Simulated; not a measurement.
# Ge4Mn4Ho4, PBE: a self-consistent calculation at fixed positions

Program: an electronic-structure code (development build), plane waves with its own PAW datasets. The cell is a known structure type with other elements put in, then strained and with its atoms displaced. It was generated, and needn't be a real material.

## Input

Lengths are in Å, energies in eV and positions fractional. Keys for the starting density, mixing and convergence are left out.

```yaml
crystal:
  lattice:
    - [6.744137, -0.002113, 0.000828]
    - [-0.001229, 3.922193, -0.007391]
    - [0.000953, -0.014608, 7.746171]
  atoms:
    - { symbol: Ge, position: [0.280051, 0.252451, 0.370248] }
    - { symbol: Ge, position: [0.222045, 0.756776, 0.87561] }
    - { symbol: Ge, position: [0.776976, 0.230854, 0.123132] }
    - { symbol: Ge, position: [0.72165, 0.758601, 0.63064] }
    - { symbol: Mn, position: [0.114314, 0.262353, 0.083539] }
    - { symbol: Mn, position: [0.385447, 0.752077, 0.573658] }
    - { symbol: Mn, position: [0.610557, 0.244709, 0.417517] }
    - { symbol: Mn, position: [0.876754, 0.739434, 0.92482] }
    - { symbol: Ho, position: [0.014903, 0.248149, 0.671374] }
    - { symbol: Ho, position: [0.478924, 0.754411, 0.176397] }
    - { symbol: Ho, position: [0.523804, 0.256527, 0.825268] }
    - { symbol: Ho, position: [0.974898, 0.754875, 0.320525] }
kpoints:
  mp_grid: { grid: [3, 5, 3], shift: [0.0, 0.5, 0.0] }
magnetization:
  spin_polarized: false
scf:
  occupations: { method: fermi_dirac }
  lower_state_search: "off"
hamiltonian:
  pseudopotentials: { kind: paw }
  xc: pbe
basis:
  ecutwfc: 420
```

## Result

- Free energy: -78045.2319 eV per cell, -6503.7693 eV per atom (its zero depends on the PAW datasets)
- Energy extrapolated to zero smearing: -78043.8679 eV per cell
- Valence electrons: 200
- k-points at the start of the run: 23
- Spin: not polarised

Electrons near each atom are the smooth valence density's integral over a sphere (radii in Å: Ge 1.40, Mn 1.40, Ho 1.40). The spheres may overlap, only waves up to 11 Å⁻¹ are summed, and the values aren't ionic charges.

| Atom | Electrons |
|---|---|
| Ge 1 | 13.46 |
| Ge 2 | 13.34 |
| Ge 3 | 13.46 |
| Ge 4 | 13.42 |
| Mn 5 | 14.69 |
| Mn 6 | 14.66 |
| Mn 7 | 14.70 |
| Mn 8 | 14.68 |
| Ho 9 | 19.10 |
| Ho 10 | 19.14 |
| Ho 11 | 19.11 |
| Ho 12 | 19.13 |

Long-wave Fourier components of the smooth valence density, as the integral over the cell of the density times exp(-iG·r), in electrons:

| h k l | d, Å | Re | Im |
|---|---|---|---|
| 0 0 1 | 7.746 | 0.64 | -1.76 |
| 1 0 0 | 6.744 | -0.95 | 1.88 |
| 1 0 1 | 5.087 | 7.29 | 0.90 |
| 1 0 -1 | 5.086 | 10.5 | 1.10 |
| 0 1 0 | 3.922 | 1.54 | 0.08 |
| 0 0 2 | 3.873 | -12.5 | -0.69 |
| 0 1 -1 | 3.505 | -2.94 | 1.82 |
| 0 1 1 | 3.494 | 0.27 | -0.67 |
| 1 -1 0 | 3.391 | -0.36 | 1.84 |
| 1 1 0 | 3.390 | -0.76 | 1.40 |
| 2 0 0 | 3.372 | 22.9 | 1.61 |
| 1 0 2 | 3.359 | 9.52 | -3.32 |
| 1 0 -2 | 3.358 | -9.96 | 2.05 |
| 1 -1 1 | 3.111 | -5.03 | -1.08 |

This state isn't known to be the ground state. Spin polarisation was switched off, and a magnetic state may lie much lower.
